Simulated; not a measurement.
# NaCl, r2SCAN: a self-consistent calculation at fixed positions

Program: an electronic-structure code (development build), plane waves with its own PAW datasets. The cell matches entry 9006384 of the Crystallography Open Database, at 1.024 times its volume per atom.

## Input

Lengths are in Å, energies in eV and positions fractional. Keys for the starting density, mixing and convergence are left out.

```yaml
crystal:
  lattice:
    - [0.0, 2.91005589, 2.91005589]
    - [2.91005589, 0.0, 2.91005589]
    - [2.91005589, 2.91005589, 0.0]
  atoms:
    - { symbol: Na, position: [0.0, 0.0, 0.0] }
    - { symbol: Cl, position: [0.5, 0.5, 0.5] }
kpoints:
  mp_grid: { grid: [5, 5, 5], shift: [0.0, 0.0, 0.0] }
magnetization:
  spin_polarized: false
scf:
  occupations: { method: fermi_dirac }
  lower_state_search: "off"
hamiltonian:
  pseudopotentials: { kind: paw }
  xc: r2scan
basis:
  ecutwfc: 500
```

## Result

- Free energy: -2576.2851 eV per cell, -1288.1425 eV per atom (its zero depends on the PAW datasets)
- Energy extrapolated to zero smearing: -2576.2851 eV per cell
- Valence electrons: 16
- k-points at the start of the run: 10
- Spin: not polarised

Electrons near each atom are the smooth valence density's integral over a sphere (radii in Å: Na 1.40, Cl 1.28). The spheres may overlap, only waves up to 11 Å⁻¹ are summed, and the values aren't ionic charges.

| Atom | Electrons |
|---|---|
| Na 1 | 8.18 |
| Cl 2 | 6.23 |

Long-wave Fourier components of the smooth valence density, as its integral over the cell times exp(-iG·r), in electrons:

| h k l | d, Å | Re | Im |
|---|---|---|---|
| 0 0 1 | 3.360 | 2.81 | 0.00 |
| 0 1 0 | 3.360 | 2.81 | 0.00 |
| 1 0 0 | 3.360 | 2.81 | 0.00 |
| 1 1 1 | 3.360 | 2.81 | 0.00 |
| 0 1 1 | 2.910 | 9.96 | 0.00 |
| 1 0 1 | 2.910 | 9.96 | 0.00 |
| 1 1 0 | 2.910 | 9.96 | 0.00 |
| 0 1 -1 | 2.058 | 6.95 | 0.00 |
| 1 0 -1 | 2.058 | 6.95 | 0.00 |
| 1 1 2 | 2.058 | 6.95 | 0.00 |
| 1 2 1 | 2.058 | 6.95 | 0.00 |
| 1 -1 0 | 2.058 | 6.95 | 0.00 |
| 2 1 1 | 2.058 | 6.95 | 0.00 |
| 0 1 2 | 1.755 | 4.05 | 0.00 |

This state isn't known to be the ground state.
